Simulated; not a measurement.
# YSi, a composed functional: a self-consistent calculation at fixed positions

Program: an electronic-structure code (development build), plane waves with its own PAW datasets. The cell is a known structure type with other elements put in, then strained and with its atoms displaced. It was generated, and needn't be a real material.

## Input

Lengths are in Å, energies in eV and positions fractional. Keys for the starting density, mixing and convergence are left out.

```yaml
crystal:
  lattice:
    - [0.011831, 2.762001, 2.702048]
    - [2.903065, -0.135476, 2.849356]
    - [2.789221, 2.795465, -0.021633]
  atoms:
    - { symbol: "Y", position: [0.027783, 0.98438, 0.012068] }
    - { symbol: Si, position: [0.505562, 0.502953, 0.554466] }
kpoints:
  mp_grid: { grid: [6, 5, 6], shift: [0.0, 0.0, 0.5] }
magnetization:
  spin_polarized: false
scf:
  occupations: { method: fermi_dirac, width: 0.0727 }
  lower_state_search: "off"
hamiltonian:
  pseudopotentials: { kind: paw }
  xc: { exchange: r2scan, correlation: pbesol }
basis:
  ecutwfc: 500
```

## Result

- Free energy: -4508.8004 eV per cell, -2254.4002 eV per atom (its zero depends on the PAW datasets)
- Energy extrapolated to zero smearing: -4508.7864 eV per cell
- Valence electrons: 15
- k-points at the start of the run: 90
- Spin: not polarised

Electrons near each atom are the smooth valence density's integral over a sphere (radii in Å: Y 1.40, Si 1.40). The spheres may overlap, only waves up to 11 Å⁻¹ are summed, and the values aren't ionic charges.

| Atom | Electrons |
|---|---|
| Y 1 | 8.98 |
| Si 2 | 3.44 |

Long-wave Fourier components of the smooth valence density, as its integral over the cell times exp(-iG·r), in electrons:

| h k l | d, Å | Re | Im |
|---|---|---|---|
| 0 1 0 | 3.414 | 4.45 | 0.63 |
| 0 0 1 | 3.236 | 4.38 | 0.05 |
| 1 1 1 | 3.203 | 4.34 | -0.32 |
| 1 0 0 | 3.183 | 4.18 | -0.94 |
| 1 0 1 | 2.841 | 5.62 | -1.57 |
| 0 1 1 | 2.837 | 5.75 | -0.27 |
| 1 1 0 | 2.781 | 5.60 | -0.41 |
| 0 1 -1 | 2.049 | 2.94 | 0.52 |
| 1 -1 0 | 2.042 | 2.87 | -0.80 |
| 1 2 1 | 2.030 | 2.91 | -0.15 |
| 1 1 2 | 1.974 | 2.70 | -0.63 |
| 1 0 -1 | 1.944 | 2.65 | -0.27 |
| 2 1 1 | 1.931 | 2.49 | -0.84 |
| 1 -1 1 | 1.762 | 2.23 | -0.82 |

This state isn't known to be the ground state.
